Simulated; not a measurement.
# Sr2F12Pb2, PBE: a self-consistent calculation at fixed positions

Program: an electronic-structure code (development build), plane waves with its own PAW datasets. The cell is strained, with displaced atoms. It was generated, and needn't be a real material.

## Input

Lengths are in Å, energies in eV and positions fractional. Keys for the starting density, mixing and convergence are left out.

```yaml
crystal:
  lattice:
    - [5.156398, 0.025423, -0.031636]
    - [0.025423, 5.19749, 0.006351]
    - [-0.054407, 0.010923, 8.834852]
  atoms:
    - { symbol: Sr, position: [0.021285, 0.993477, 0.993252] }
    - { symbol: Sr, position: [0.999504, 0.97772, 0.509349] }
    - { symbol: F, position: [0.218832, 0.184339, 0.255363] }
    - { symbol: F, position: [0.823891, 0.145967, 0.755086] }
    - { symbol: F, position: [0.817715, 0.755562, 0.256315] }
    - { symbol: F, position: [0.189302, 0.76477, 0.742756] }
    - { symbol: F, position: [0.799714, 0.823686, 0.764649] }
    - { symbol: F, position: [0.175134, 0.80988, 0.229218] }
    - { symbol: F, position: [0.152836, 0.160131, 0.771052] }
    - { symbol: F, position: [0.771772, 0.165211, 0.225093] }
    - { symbol: F, position: [0.946158, 0.49963, 0.48747] }
    - { symbol: F, position: [0.452557, 0.992993, 0.009819] }
    - { symbol: F, position: [0.505932, 0.486234, 0.988124] }
    - { symbol: F, position: [0.485767, 0.461406, 0.496411] }
    - { symbol: Pb, position: [0.445842, 0.455366, 0.234938] }
    - { symbol: Pb, position: [0.47605, 0.473562, 0.75119] }
kpoints:
  mp_grid: { grid: [4, 4, 2], shift: [0.0, 0.5, 0.5] }
magnetization:
  spin_polarized: false
scf:
  occupations: { method: fermi_dirac }
  lower_state_search: "off"
hamiltonian:
  pseudopotentials: { kind: paw }
  xc: pbe
basis:
  ecutwfc: 420
```

## Result

- Free energy: -40598.7655 eV per cell, -2537.4228 eV per atom (its zero depends on the PAW datasets)
- Energy extrapolated to zero smearing: -40598.6721 eV per cell
- Valence electrons: 132
- k-points at the start of the run: 16
- Spin: not polarised

Electrons near each atom are the smooth valence density's integral over a sphere (radii in Å: Sr 1.40, F 0.96, Pb 1.40). The spheres may overlap, only waves up to 11 Å⁻¹ are summed, and the values aren't ionic charges.

| Atom | Electrons |
|---|---|
| Sr 1 | 8.16 |
| Sr 2 | 7.96 |
| F 3 | 6.79 |
| F 4 | 6.68 |
| F 5 | 6.58 |
| F 6 | 6.72 |
| F 7 | 6.66 |
| F 8 | 6.65 |
| F 9 | 6.71 |
| F 10 | 6.65 |
| F 11 | 6.64 |
| F 12 | 6.69 |
| F 13 | 6.71 |
| F 14 | 6.66 |
| Pb 15 | 12.12 |
| Pb 16 | 11.92 |

Long-wave Fourier components of the smooth valence density, as its integral over the cell times exp(-iG·r), in electrons:

| h k l | d, Å | Re | Im |
|---|---|---|---|
| 0 0 1 | 8.834 | 4.21 | 0.30 |
| 0 1 0 | 5.197 | 0.04 | -2.59 |
| 1 0 0 | 5.156 | -0.67 | -5.28 |
| 0 1 1 | 4.485 | 11.9 | 2.01 |
| 1 0 -1 | 4.477 | -10.4 | -6.73 |
| 0 1 -1 | 4.475 | 15.5 | -2.77 |
| 1 0 1 | 4.429 | -14.4 | -1.06 |
| 0 0 2 | 4.417 | -30.9 | -0.53 |
| 1 1 0 | 3.679 | 33.2 | 9.79 |
| 1 -1 0 | 3.642 | 35.3 | -7.15 |
| 1 1 -1 | 3.404 | -0.17 | -9.00 |
| 1 1 1 | 3.388 | 4.68 | 4.19 |
| 1 -1 -1 | 3.380 | 7.67 | -1.81 |
| 1 0 -2 | 3.375 | -0.56 | 0.38 |

This state isn't known to be the ground state.
